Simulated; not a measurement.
# ScO8P2Cs, a composed functional: a self-consistent calculation at fixed positions

Program: an electronic-structure code (development build), plane waves with its own PAW datasets. The cell is a known structure type with other elements put in, then strained and with its atoms displaced. It was generated, and needn't be a real material.

## Input

Lengths are in Å, energies in eV and positions fractional. Keys for the starting density, mixing and convergence are left out.

```yaml
crystal:
  lattice:
    - [4.434014, 2.656525, -0.006965]
    - [4.465425, -2.70868, 0.031756]
    - [0.482083, 0.062371, -8.915981]
  atoms:
    - { symbol: Sc, position: [0.008235, 0.997724, 0.500732] }
    - { symbol: O, position: [0.756582, 0.762399, 0.576885] }
    - { symbol: O, position: [0.238066, 0.192174, 0.407938] }
    - { symbol: O, position: [0.705992, 0.660167, 0.859585] }
    - { symbol: O, position: [0.282019, 0.342467, 0.131073] }
    - { symbol: O, position: [0.300408, 0.795345, 0.672114] }
    - { symbol: O, position: [0.195462, 0.705859, 0.362755] }
    - { symbol: O, position: [0.697409, 0.238779, 0.361965] }
    - { symbol: O, position: [0.778166, 0.318232, 0.638402] }
    - { symbol: P, position: [0.614999, 0.692466, 0.688127] }
    - { symbol: P, position: [0.311372, 0.346883, 0.279535] }
    - { symbol: Cs, position: [0.020032, 0.982812, 0.998847] }
kpoints:
  mp_grid: { grid: [4, 4, 2], shift: [0.0, 0.0, 0.5] }
magnetization:
  spin_polarized: false
scf:
  occupations: { method: fermi_dirac, width: 0.0104 }
  lower_state_search: "off"
hamiltonian:
  pseudopotentials: { kind: paw }
  xc: { exchange: r2scan, correlation: pbesol }
basis:
  ecutwfc: 500
```

## Result

- Free energy: -13924.3228 eV per cell, -1160.3602 eV per atom (its zero depends on the PAW datasets)
- Energy extrapolated to zero smearing: -13924.3204 eV per cell
- Valence electrons: 78
- k-points at the start of the run: 16
- Spin: not polarised

Electrons near each atom are the smooth valence density's integral over a sphere (radii in Å: Sc 1.40, O 0.95, P 1.39, Cs 1.40). The spheres may overlap, only waves up to 11 Å⁻¹ are summed, and the values aren't ionic charges.

| Atom | Electrons |
|---|---|
| Sc 1 | 10.48 |
| O 2 | 6.15 |
| O 3 | 5.95 |
| O 4 | 5.74 |
| O 5 | 6.08 |
| O 6 | 6.01 |
| O 7 | 5.70 |
| O 8 | 5.53 |
| O 9 | 5.64 |
| P 10 | 10.01 |
| P 11 | 8.55 |
| Cs 12 | 6.69 |

Long-wave Fourier components of the smooth valence density, as its integral over the cell times exp(-iG·r), in electrons:

| h k l | d, Å | Re | Im |
|---|---|---|---|
| 0 0 1 | 8.917 | -21.3 | 0.42 |
| 0 1 0 | 4.618 | 5.55 | 1.69 |
| 1 0 0 | 4.568 | 7.73 | -1.80 |
| 0 0 2 | 4.458 | 7.05 | 0.37 |
| 1 1 0 | 4.444 | 11.3 | -3.44 |
| 1 0 1 | 4.131 | -20.3 | -3.91 |
| 0 1 1 | 4.125 | -23.5 | 0.11 |
| 0 1 -1 | 4.077 | 10.2 | -0.21 |
| 1 1 1 | 4.061 | 7.92 | 2.97 |
| 1 0 -1 | 4.003 | 11.9 | 0.10 |
| 1 1 -1 | 3.898 | -25.6 | 1.07 |
| 1 0 2 | 3.254 | 14.1 | 2.99 |
| 1 1 2 | 3.231 | 1.80 | 2.01 |
| 0 1 2 | 3.231 | 14.0 | 0.58 |

This state isn't known to be the ground state.
